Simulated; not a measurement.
# Si4O8, r2SCAN: a self-consistent calculation at fixed positions

Program: an electronic-structure code (development build), plane waves with its own PAW datasets. The cell matches entry 9006297 of the Crystallography Open Database, at 1.046 times its volume per atom.

## Input

Lengths are in Å, energies in eV and positions fractional. Keys for the starting density, mixing and convergence are left out.

```yaml
crystal:
  lattice:
    - [5.95485058, 0.0, 0.0]
    - [-0.00628408, 5.2302018, 0.0]
    - [-0.06939898, -0.25474379, 5.41238935]
  atoms:
    - { symbol: Si, position: [0.09993, 0.21417, 0.23644] }
    - { symbol: Si, position: [0.84312, 0.8511, 0.49421] }
    - { symbol: Si, position: [0.1003, 0.4777, 0.74039] }
    - { symbol: Si, position: [0.53953, 0.35064, 0.49265] }
    - { symbol: O, position: [0.00245, 0.33899, 0.98339] }
    - { symbol: O, position: [0.68637, 0.59987, 0.40748] }
    - { symbol: O, position: [0.99205, 0.35273, 0.48362] }
    - { symbol: O, position: [0.37609, 0.2412, 0.26115] }
    - { symbol: O, position: [0.37645, 0.45195, 0.72274] }
    - { symbol: O, position: [0.00933, 0.77384, 0.72822] }
    - { symbol: O, position: [0.00859, 0.91962, 0.2612] }
    - { symbol: O, position: [0.69721, 0.10951, 0.57922] }
kpoints:
  mp_grid: { grid: [3, 4, 4], shift: [0.5, 0.5, 0.5] }
magnetization:
  spin_polarized: false
scf:
  occupations: { method: cold, width: 0.0531 }
  lower_state_search: "off"
hamiltonian:
  pseudopotentials: { kind: paw }
  xc: r2scan
basis:
  ecutwfc: 500
```

## Result

- Free energy: -7117.9317 eV per cell, -593.1610 eV per atom (its zero depends on the PAW datasets)
- Energy extrapolated to zero smearing: -7117.9317 eV per cell
- Valence electrons: 64
- k-points at the start of the run: 24
- Spin: not polarised

Electrons near each atom are the smooth valence density's integral over a sphere (radii in Å: Si 1.40, O 0.95). The spheres may overlap, only waves up to 11 Å⁻¹ are summed, and the values aren't ionic charges.

| Atom | Electrons |
|---|---|
| Si 1 | 6.88 |
| Si 2 | 6.58 |
| Si 3 | 6.87 |
| Si 4 | 6.61 |
| O 5 | 5.96 |
| O 6 | 5.97 |
| O 7 | 6.05 |
| O 8 | 5.95 |
| O 9 | 5.95 |
| O 10 | 5.96 |
| O 11 | 5.96 |
| O 12 | 5.97 |

Long-wave Fourier components of the smooth valence density, as its integral over the cell times exp(-iG·r), in electrons:

| h k l | d, Å | Re | Im |
|---|---|---|---|
| 1 0 0 | 5.954 | 13.6 | 1.94 |
| 0 0 1 | 5.412 | -16.7 | -0.69 |
| 0 1 0 | 5.224 | -7.52 | -10.9 |
| 1 0 -1 | 4.031 | 3.30 | -9.73 |
| 1 0 1 | 3.980 | 3.97 | -8.97 |
| 1 -1 0 | 3.931 | 9.16 | -0.20 |
| 1 1 0 | 3.924 | -2.11 | 8.32 |
| 0 1 -1 | 3.850 | 5.02 | 6.14 |
| 0 1 1 | 3.674 | -3.15 | -6.40 |
| 1 1 -1 | 3.245 | 8.20 | -6.84 |
| 1 -1 1 | 3.222 | -8.01 | -6.48 |
| 1 -1 -1 | 3.140 | 4.40 | 9.83 |
| 1 1 1 | 3.113 | -10.6 | -0.04 |
| 2 0 0 | 2.977 | 12.6 | 1.14 |

This state isn't known to be the ground state.
